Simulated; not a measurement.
# Er3In, PBE: a self-consistent calculation at fixed positions

Program: an electronic-structure code (development build), plane waves with its own PAW datasets. The cell is a crystal's, with a point defect. It was generated, and needn't be a real material.

## Input

Lengths are in Å, energies in eV and positions fractional. Keys for the starting density, mixing and convergence are left out.

```yaml
crystal:
  lattice:
    - [4.829385, -0.020984, -0.059362]
    - [-0.020984, 4.864069, -0.006161]
    - [-0.059362, -0.006161, 4.76559]
  atoms:
    - { symbol: Er, position: [0.516927, 0.46584, 0.056563] }
    - { symbol: Er, position: [0.05456, 0.490281, 0.5358] }
    - { symbol: Er, position: [0.463345, 0.065019, 0.490489] }
    - { symbol: In, position: [0.981472, 0.048083, 0.018227] }
kpoints:
  mp_grid: { grid: [4, 4, 4], shift: [0.0, 0.0, 0.0] }
magnetization:
  spin_polarized: false
scf:
  occupations: { method: fermi_dirac }
  lower_state_search: "off"
hamiltonian:
  pseudopotentials: { kind: paw }
  xc: pbe
basis:
  ecutwfc: 420
```

## Result

- Free energy: -41856.5359 eV per cell, -10464.1340 eV per atom (its zero depends on the PAW datasets)
- Energy extrapolated to zero smearing: -41855.7721 eV per cell
- Valence electrons: 79
- k-points at the start of the run: 36
- Spin: not polarised

Electrons near each atom are the smooth valence density's integral over a sphere (radii in Å: Er 1.40, In 1.40). The spheres may overlap, only waves up to 11 Å⁻¹ are summed, and the values aren't ionic charges.

| Atom | Electrons |
|---|---|
| Er 1 | 20.11 |
| Er 2 | 20.08 |
| Er 3 | 20.12 |
| In 4 | 11.56 |

Long-wave Fourier components of the smooth valence density, as its integral over the cell times exp(-iG·r), in electrons:

| h k l | d, Å | Re | Im |
|---|---|---|---|
| 0 1 0 | 4.864 | -9.45 | -15.5 |
| 1 0 0 | 4.828 | -8.50 | -7.18 |
| 0 0 1 | 4.764 | -8.63 | -4.55 |
| 1 -1 0 | 3.442 | -4.34 | -4.72 |
| 1 0 -1 | 3.434 | -7.06 | 2.59 |
| 1 1 0 | 3.412 | -6.61 | 7.31 |
| 0 1 -1 | 3.408 | -3.77 | 1.48 |
| 0 1 1 | 3.399 | -7.05 | 1.61 |
| 1 0 1 | 3.350 | -3.78 | 19.7 |
| 1 -1 -1 | 2.811 | 45.3 | 9.20 |
| 1 1 -1 | 2.800 | 46.7 | 1.64 |
| 1 -1 1 | 2.769 | 39.0 | -5.78 |
| 1 1 1 | 2.749 | 45.5 | -13.7 |
| 0 2 0 | 2.432 | 37.3 | -5.79 |

This state isn't known to be the ground state.
